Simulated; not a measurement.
# CuHg2Ti, r2SCAN with spin-orbit coupling: a self-consistent calculation at fixed positions

Program: an electronic-structure code (development build), plane waves with its own PAW datasets. The cell is strained, with displaced atoms. It was generated, and needn't be a real material.

## Input

Lengths are in Å, energies in eV and positions fractional. Keys for the starting density, mixing and convergence are left out.

```yaml
crystal:
  lattice:
    - [-0.078032, 3.101423, 3.040358]
    - [3.01858, -0.005641, 2.967967]
    - [2.952164, 2.962616, 0.060775]
  atoms:
    - { symbol: Cu, position: [0.489367, 0.498473, 0.497894], spin: 1, spin_axis: [0.70578, 0.70828, 0.01453] }
    - { symbol: Hg, position: [0.740069, 0.752139, 0.751836] }
    - { symbol: Hg, position: [0.996577, 0.009417, 0.001129] }
    - { symbol: Ti, position: [0.240426, 0.263974, 0.243306], spin: 1, spin_axis: [0.70578, 0.70828, 0.01453] }
kpoints:
  mp_grid: { grid: [5, 5, 5], shift: [0.5, 0.0, 0.0] }
magnetization:
  noncollinear: true
  spin_orbit: true
scf:
  occupations: { method: cold, width: 0.2937 }
hamiltonian:
  pseudopotentials: { kind: paw_fr }
  xc: r2scan
basis:
  ecutwfc: 500
```

## Result

- Free energy: -36736.6898 eV per cell, -9184.1724 eV per atom (its zero depends on the PAW datasets)
- Energy extrapolated to zero smearing: -36736.6880 eV per cell
- Valence electrons: 71
- k-points at the start of the run: 125
- Spin: spinor wavefunctions, with every site's spin moment under 0.01 μB

Electrons near each atom are the smooth valence density's integral over a sphere (radii in Å: Cu 1.40, Hg 1.40, Ti 1.40). The spheres may overlap, only waves up to 11 Å⁻¹ are summed, and the values aren't ionic charges.

| Atom | Electrons |
|---|---|
| Cu 1 | 19.08 |
| Hg 2 | 19.27 |
| Hg 3 | 19.32 |
| Ti 4 | 11.30 |

Long-wave Fourier components of the smooth valence density, as its integral over the cell times exp(-iG·r), in electrons:

| h k l | d, Å | Re | Im |
|---|---|---|---|
| 1 0 0 | 3.587 | -1.83 | 5.13 |
| 0 1 0 | 3.473 | -2.15 | 4.84 |
| 1 1 1 | 3.467 | -1.14 | -7.77 |
| 0 0 1 | 3.374 | -1.19 | 5.39 |
| 1 0 1 | 3.030 | 7.31 | -0.05 |
| 0 1 1 | 3.022 | 7.28 | 0.16 |
| 1 1 0 | 2.972 | 7.27 | 0.24 |
| 1 -1 0 | 2.192 | 35.1 | 2.87 |
| 2 1 1 | 2.170 | 34.6 | 2.95 |
| 1 0 -1 | 2.121 | 33.9 | 1.59 |
| 1 2 1 | 2.116 | 33.7 | 0.13 |
| 1 1 2 | 2.091 | 33.2 | 1.28 |
| 0 1 -1 | 2.076 | 33.0 | -1.13 |
| 2 0 1 | 1.872 | -3.72 | -3.79 |

This state isn't known to be the ground state.
